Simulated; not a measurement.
# Ag4S12Ta4Se, r2SCAN: a self-consistent calculation at fixed positions

Program: an electronic-structure code (development build), plane waves with its own PAW datasets. The cell is a crystal's, with a point defect. It was generated, and needn't be a real material.

## Input

Lengths are in Å, energies in eV and positions fractional. Keys for the starting density, mixing and convergence are left out.

```yaml
crystal:
  lattice:
    - [6.928568, 0.015685, -0.002445]
    - [1.715808, -7.178642, -0.002997]
    - [0.002807, -0.00263, -7.939084]
  atoms:
    - { symbol: Ag, position: [0.532612, 0.009589, 0.748301] }
    - { symbol: Ag, position: [0.984512, 0.017844, 0.750026] }
    - { symbol: Ag, position: [0.943612, 0.994511, 0.252662] }
    - { symbol: Ag, position: [0.460766, 0.931683, 0.235014] }
    - { symbol: S, position: [0.465565, 0.199921, 0.991215] }
    - { symbol: S, position: [0.915488, 0.259654, 0.038564] }
    - { symbol: S, position: [0.063321, 0.767894, 0.555867] }
    - { symbol: S, position: [0.531644, 0.782089, 0.460777] }
    - { symbol: S, position: [0.314036, 0.663587, 0.842648] }
    - { symbol: S, position: [0.815543, 0.68054, 0.817118] }
    - { symbol: S, position: [0.174616, 0.345902, 0.332351] }
    - { symbol: S, position: [0.69762, 0.336516, 0.339052] }
    - { symbol: Ta, position: [0.134183, 0.451438, 0.005692] }
    - { symbol: Ta, position: [0.640615, 0.490136, 0.028347] }
    - { symbol: Ta, position: [0.348452, 0.565964, 0.532489] }
    - { symbol: Ta, position: [0.833591, 0.521711, 0.554455] }
    - { symbol: S, position: [0.312674, 0.701416, 0.141256] }
    - { symbol: S, position: [0.811745, 0.635649, 0.203831] }
    - { symbol: S, position: [0.170585, 0.28146, 0.655371] }
    - { symbol: S, position: [0.680813, 0.324044, 0.696997] }
    - { symbol: Se, position: [0.259054, 0.877156, 0.98808] }
kpoints:
  mp_grid: { grid: [3, 3, 3], shift: [0.5, 0.5, 0.5] }
magnetization:
  spin_polarized: false
scf:
  occupations: { method: fermi_dirac, width: 0.1001 }
  lower_state_search: "off"
hamiltonian:
  pseudopotentials: { kind: paw }
  xc: r2scan
total_charge: 1
basis:
  ecutwfc: 500
```

## Result

- Free energy: -86551.2163 eV per cell, -4121.4865 eV per atom (its zero depends on the PAW datasets)
- Energy extrapolated to zero smearing: -86551.1190 eV per cell
- Valence electrons: 215
- k-points at the start of the run: 14
- Spin: not polarised

Electrons near each atom are the smooth valence density's integral over a sphere (radii in Å: Ag 1.40, S 1.32, Ta 1.40, Se 1.40). The spheres may overlap, only waves up to 11 Å⁻¹ are summed, and the values aren't ionic charges.

| Atom | Electrons |
|---|---|
| Ag 1 | 17.98 |
| Ag 2 | 18.03 |
| Ag 3 | 17.85 |
| Ag 4 | 18.42 |
| S 5 | 5.37 |
| S 6 | 5.69 |
| S 7 | 5.63 |
| S 8 | 5.77 |
| S 9 | 6.01 |
| S 10 | 5.42 |
| S 11 | 5.20 |
| S 12 | 5.31 |
| Ta 13 | 10.97 |
| Ta 14 | 11.30 |
| Ta 15 | 11.18 |
| Ta 16 | 11.14 |
| S 17 | 6.57 |
| S 18 | 5.47 |
| S 19 | 5.25 |
| S 20 | 5.45 |
| Se 21 | 16.48 |

Long-wave Fourier components of the smooth valence density, as its integral over the cell times exp(-iG·r), in electrons:

| h k l | d, Å | Re | Im |
|---|---|---|---|
| 0 0 1 | 7.939 | 16.8 | 4.85 |
| 0 1 0 | 7.183 | 19.6 | 16.6 |
| 1 0 0 | 6.742 | -1.47 | -5.64 |
| 1 1 0 | 5.601 | 13.2 | -19.4 |
| 0 1 1 | 5.328 | 16.7 | 0.32 |
| 0 1 -1 | 5.324 | 2.22 | -1.75 |
| 1 0 1 | 5.141 | -3.77 | -10.7 |
| 1 0 -1 | 5.138 | -1.97 | -16.0 |
| 1 1 1 | 4.579 | -5.53 | -10.6 |
| 1 1 -1 | 4.575 | 16.1 | -8.95 |
| 1 -1 0 | 4.433 | -15.2 | 4.15 |
| 0 0 2 | 3.970 | -18.6 | -13.6 |
| 1 -1 -1 | 3.870 | -16.6 | -8.31 |
| 1 -1 1 | 3.870 | -5.36 | -8.43 |

This state isn't known to be the ground state.
